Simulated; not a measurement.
# Dy2In2S4, r2SCAN: a self-consistent calculation at fixed positions

Program: an electronic-structure code (development build), plane waves with its own PAW datasets. The cell is a known structure type with other elements put in, then strained and with its atoms displaced. It was generated, and needn't be a real material.

## Input

Lengths are in Å, energies in eV and positions fractional. Keys for the starting density, mixing and convergence are left out.

```yaml
crystal:
  lattice:
    - [4.227615, 0.068922, -0.109086]
    - [0.077557, 4.82827, 0.043556]
    - [-0.24177, 0.085786, 9.737295]
  atoms:
    - { symbol: Dy, position: [0.227164, 0.73106, 0.361024] }
    - { symbol: Dy, position: [0.6768, 0.20775, 0.692446] }
    - { symbol: In, position: [0.71532, 0.172903, 0.060364] }
    - { symbol: In, position: [0.192668, 0.683361, 0.926422] }
    - { symbol: S, position: [0.826463, 0.75842, 0.051987] }
    - { symbol: S, position: [0.233942, 0.177612, 0.955139] }
    - { symbol: S, position: [0.784511, 0.232392, 0.345459] }
    - { symbol: S, position: [0.226724, 0.723167, 0.653388] }
kpoints:
  mp_grid: { grid: [4, 4, 2], shift: [0.0, 0.0, 0.0] }
magnetization:
  spin_polarized: false
scf:
  occupations: { method: gaussian, width: 0.1401 }
  lower_state_search: standard
hamiltonian:
  pseudopotentials: { kind: paw }
  xc: r2scan
basis:
  ecutwfc: 500
```

## Result

- Free energy: -36076.0937 eV per cell, -4509.5117 eV per atom (its zero depends on the PAW datasets)
- Energy extrapolated to zero smearing: -36075.8914 eV per cell
- Valence electrons: 90
- k-points at the start of the run: 20
- Spin: not polarised

Electrons near each atom are the smooth valence density's integral over a sphere (radii in Å: Dy 1.40, In 1.40, S 1.32). The spheres may overlap, only waves up to 11 Å⁻¹ are summed, and the values aren't ionic charges.

| Atom | Electrons |
|---|---|
| Dy 1 | 17.74 |
| Dy 2 | 17.75 |
| In 3 | 12.13 |
| In 4 | 12.05 |
| S 5 | 6.09 |
| S 6 | 5.78 |
| S 7 | 5.23 |
| S 8 | 5.30 |

Long-wave Fourier components of the smooth valence density, as its integral over the cell times exp(-iG·r), in electrons:

| h k l | d, Å | Re | Im |
|---|---|---|---|
| 0 0 1 | 9.726 | 7.70 | 3.83 |
| 0 0 2 | 4.863 | 2.76 | 6.04 |
| 0 1 0 | 4.826 | 4.81 | 1.15 |
| 0 1 1 | 4.356 | 16.6 | -3.01 |
| 0 1 -1 | 4.290 | -11.7 | -5.52 |
| 1 0 0 | 4.222 | 0.43 | -1.49 |
| 1 0 -1 | 3.947 | 11.3 | 11.4 |
| 1 0 1 | 3.803 | -5.05 | -1.38 |
| 0 1 2 | 3.459 | -24.1 | -0.82 |
| 0 1 -2 | 3.393 | 23.5 | 14.9 |
| 1 0 -2 | 3.272 | -24.7 | -14.7 |
| 0 0 3 | 3.242 | 37.9 | -12.5 |
| 1 1 0 | 3.231 | 35.4 | 23.7 |
| 1 -1 0 | 3.127 | -41.4 | -1.57 |

This state isn't known to be the ground state.
